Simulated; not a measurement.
# O4Ag2Cu2, LDA: a self-consistent calculation at fixed positions

Program: an electronic-structure code (development build), plane waves with its own PAW datasets. The cell matches entry 1509289 of the Crystallography Open Database, at 1.036 times its volume per atom.

## Input

Lengths are in Å, energies in eV and positions fractional. Keys for the starting density, mixing and convergence are left out.

```yaml
crystal:
  lattice:
    - [3.07333299, 1.4208272, 0.0]
    - [3.07333299, -1.4208272, 0.0]
    - [3.66948554, 0.0, -11.30223317]
  atoms:
    - { symbol: O, position: [0.1457, 0.1457, 0.1505] }
    - { symbol: O, position: [0.1457, 0.1457, 0.6505] }
    - { symbol: O, position: [0.8543, 0.8543, 0.3495] }
    - { symbol: O, position: [0.8543, 0.8543, 0.8495] }
    - { symbol: Ag, position: [0.0, 0.0, 0.0] }
    - { symbol: Ag, position: [0.0, 0.0, 0.5] }
    - { symbol: Cu, position: [0.5, 0.5, 0.25], spin: 1, spin_axis: [1.0, 0.0, 0.0] }
    - { symbol: Cu, position: [0.5, 0.5, 0.75], spin: 1, spin_axis: [-0.5, 0.86602, 0.0] }
kpoints:
  mp_grid: { grid: [7, 7, 2], shift: [0.0, 0.0, 0.5] }
magnetization:
  noncollinear: true
  spin_orbit: false
scf:
  occupations: { method: gaussian, width: 0.0144 }
hamiltonian:
  pseudopotentials: { kind: paw }
  xc: lda
basis:
  ecutwfc: 420
```

## Result

- Free energy: -30240.9367 eV per cell, -3780.1171 eV per atom (its zero depends on the PAW datasets)
- Energy extrapolated to zero smearing: -30240.9363 eV per cell
- Valence electrons: 100
- k-points at the start of the run: 28
- Spin: spinor wavefunctions
- Total spin moment of the cell: about (0.0, 0.1, 0.0) μB

Electrons near each atom are the smooth valence density's integral over a sphere (radii in Å: O 0.95, Ag 1.40, Cu 1.40). The spheres may overlap, only waves up to 11 Å⁻¹ are summed, and the values aren't ionic charges. The spin moments are the program's own, under a smooth weight round each atom that overlaps its neighbours', so an atom can show some of a neighbour's spin and they needn't add up to the total.

| Atom | Electrons | Spin moment (x, y, z), μB |
|---|---|---|
| O 1 | 5.53 | 0.01, 0.01, 0.00 |
| O 2 | 5.53 | 0.01, 0.01, 0.00 |
| O 3 | 5.53 | 0.01, 0.01, 0.00 |
| O 4 | 5.53 | 0.01, 0.01, 0.00 |
| Ag 5 | 17.92 | 0.00, 0.01, 0.00 |
| Ag 6 | 17.92 | 0.00, 0.01, 0.00 |
| Cu 7 | 19.39 | 0.01, 0.01, 0.00 |
| Cu 8 | 19.39 | 0.01, 0.01, 0.00 |

Long-wave Fourier components of the smooth valence density, as its integral over the cell times exp(-iG·r), in electrons:

| h k l | d, Å | Re | Im |
|---|---|---|---|
| 0 0 2 | 5.651 | -8.24 | 0.00 |
| 1 1 2 | 3.002 | -18.1 | 0.00 |
| 1 1 0 | 2.923 | 48.7 | 0.00 |
| 0 0 4 | 2.826 | 38.6 | 0.00 |
| 0 1 0 | 2.556 | 4.86 | 0.00 |
| 1 0 0 | 2.556 | 4.86 | 0.00 |
| 0 1 2 | 2.457 | 33.2 | 0.00 |
| 1 0 2 | 2.457 | 33.2 | 0.00 |
| 1 1 4 | 2.443 | 58.8 | 0.00 |
| 1 1 -2 | 2.320 | 8.99 | 0.00 |
| 0 1 -2 | 2.219 | 51.2 | 0.00 |
| 1 0 -2 | 2.219 | 51.2 | 0.00 |
| 0 1 4 | 2.037 | -5.92 | 0.00 |
| 1 0 4 | 2.037 | -5.92 | 0.00 |

This state isn't known to be the ground state.
